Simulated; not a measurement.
# Au13Al26, r2SCAN: a self-consistent calculation at fixed positions

Program: an electronic-structure code (development build), plane waves with its own PAW datasets. The cell is a slab in vacuum. It was generated, and needn't be a real material.

## Input

Lengths are in Å, energies in eV and positions fractional. Keys for the starting density, mixing and convergence are left out.

```yaml
crystal:
  lattice:
    - [9.574576, 0.0, 0.0]
    - [-0.973652, -4.184026, 0.0]
    - [0.0, 0.0, 28.190971]
  atoms:
    - { symbol: Au, position: [0.814856, 0.16326, 0.025625] }
    - { symbol: Au, position: [0.457965, 0.472027, 0.072575] }
    - { symbol: Au, position: [0.085535, 0.804165, 0.125488] }
    - { symbol: Au, position: [0.726042, 0.11766, 0.174045] }
    - { symbol: Au, position: [0.350715, 0.42359, 0.223654] }
    - { symbol: Au, position: [0.986356, 0.721112, 0.272192] }
    - { symbol: Au, position: [0.614238, 0.048915, 0.32068] }
    - { symbol: Au, position: [0.252284, 0.350831, 0.366006] }
    - { symbol: Au, position: [0.875431, 0.653172, 0.420524] }
    - { symbol: Au, position: [0.512678, 0.962025, 0.469293] }
    - { symbol: Au, position: [0.155866, 0.31081, 0.516694] }
    - { symbol: Au, position: [0.782766, 0.614967, 0.566063] }
    - { symbol: Au, position: [0.411336, 0.933438, 0.618101] }
    - { symbol: Al, position: [0.970999, 0.744748, 0.034784] }
    - { symbol: Al, position: [0.61788, 0.048528, 0.087198] }
    - { symbol: Al, position: [0.239683, 0.369256, 0.13774] }
    - { symbol: Al, position: [0.876552, 0.663189, 0.186065] }
    - { symbol: Al, position: [0.508453, 0.992885, 0.236956] }
    - { symbol: Al, position: [0.14236, 0.323212, 0.285323] }
    - { symbol: Al, position: [0.768513, 0.629114, 0.330771] }
    - { symbol: Al, position: [0.402373, 0.938004, 0.380867] }
    - { symbol: Al, position: [0.039674, 0.275335, 0.429726] }
    - { symbol: Al, position: [0.683798, 0.558403, 0.481105] }
    - { symbol: Al, position: [0.304587, 0.871157, 0.529769] }
    - { symbol: Al, position: [0.942665, 0.196128, 0.578724] }
    - { symbol: Al, position: [0.576846, 0.499758, 0.627374] }
    - { symbol: Al, position: [0.657964, 0.581179, 0.0122] }
    - { symbol: Al, position: [0.288824, 0.898698, 0.059397] }
    - { symbol: Al, position: [0.91789, 0.210619, 0.110773] }
    - { symbol: Al, position: [0.564372, 0.518145, 0.162513] }
    - { symbol: Al, position: [0.186484, 0.832316, 0.207444] }
    - { symbol: Al, position: [0.820026, 0.151677, 0.26008] }
    - { symbol: Al, position: [0.4585, 0.464772, 0.307487] }
    - { symbol: Al, position: [0.088382, 0.786677, 0.360694] }
    - { symbol: Al, position: [0.718833, 0.074849, 0.406573] }
    - { symbol: Al, position: [0.357253, 0.408101, 0.454353] }
    - { symbol: Al, position: [0.992178, 0.748683, 0.504009] }
    - { symbol: Al, position: [0.620955, 0.045301, 0.556003] }
    - { symbol: Al, position: [0.259042, 0.349437, 0.603072] }
kpoints:
  mp_grid: { grid: [2, 4, 1], shift: [0.0, 0.5, 0.0] }
magnetization:
  spin_polarized: false
scf:
  occupations: { method: fermi_dirac }
  lower_state_search: "off"
hamiltonian:
  pseudopotentials: { kind: paw }
  xc: r2scan
basis:
  ecutwfc: 500
```

## Result

- Free energy: -185187.4104 eV per cell, -4748.3951 eV per atom (its zero depends on the PAW datasets)
- Energy extrapolated to zero smearing: -185187.1890 eV per cell
- Valence electrons: 325
- k-points at the start of the run: 4
- Spin: not polarised

Electrons near each atom are the smooth valence density's integral over a sphere (radii in Å: Au 1.40, Al 1.40). The spheres may overlap, only waves up to 11 Å⁻¹ are summed, and the values aren't ionic charges.

| Atom | Electrons |
|---|---|
| Au 1 | 18.06 |
| Au 2 | 18.05 |
| Au 3 | 18.19 |
| Au 4 | 18.24 |
| Au 5 | 18.19 |
| Au 6 | 18.18 |
| Au 7 | 18.26 |
| Au 8 | 18.25 |
| Au 9 | 18.23 |
| Au 10 | 18.17 |
| Au 11 | 18.21 |
| Au 12 | 18.12 |
| Au 13 | 18.00 |
| Al 14 | 1.90 |
| Al 15 | 2.11 |
| Al 16 | 2.08 |
| Al 17 | 2.18 |
| Al 18 | 2.12 |
| Al 19 | 2.18 |
| Al 20 | 2.12 |
| Al 21 | 2.13 |
| Al 22 | 2.09 |
| Al 23 | 2.16 |
| Al 24 | 2.15 |
| Al 25 | 1.91 |
| Al 26 | 1.92 |
| Al 27 | 1.96 |
| Al 28 | 1.84 |
| Al 29 | 2.13 |
| Al 30 | 2.05 |
| Al 31 | 2.15 |
| Al 32 | 2.14 |
| Al 33 | 2.21 |
| Al 34 | 2.12 |
| Al 35 | 2.11 |
| Al 36 | 2.11 |
| Al 37 | 2.12 |
| Al 38 | 2.08 |
| Al 39 | 1.96 |

Long-wave Fourier components of the smooth valence density, as its integral over the cell times exp(-iG·r), in electrons:

| h k l | d, Å | Re | Im |
|---|---|---|---|
| 0 0 1 | 28.191 | -62.6 | -131 |
| 0 0 2 | 14.095 | 37.2 | -46.1 |
| 0 0 3 | 9.397 | -10.8 | -1.25 |
| 1 0 0 | 9.325 | -12.0 | 10.2 |
| 1 0 1 | 8.854 | 10.0 | 4.63 |
| 1 0 -1 | 8.854 | 6.20 | 21.6 |
| 1 0 2 | 7.777 | 0.70 | 26.0 |
| 1 0 -2 | 7.777 | 1.16 | 3.78 |
| 0 0 4 | 7.048 | -4.43 | -36.3 |
| 1 0 3 | 6.619 | -12.0 | 5.41 |
| 1 0 -3 | 6.619 | -14.7 | 11.5 |
| 0 0 5 | 5.638 | 11.1 | -11.1 |
| 1 0 4 | 5.623 | 14.2 | 14.1 |
| 1 0 -4 | 5.623 | 8.01 | 11.9 |

This state isn't known to be the ground state.
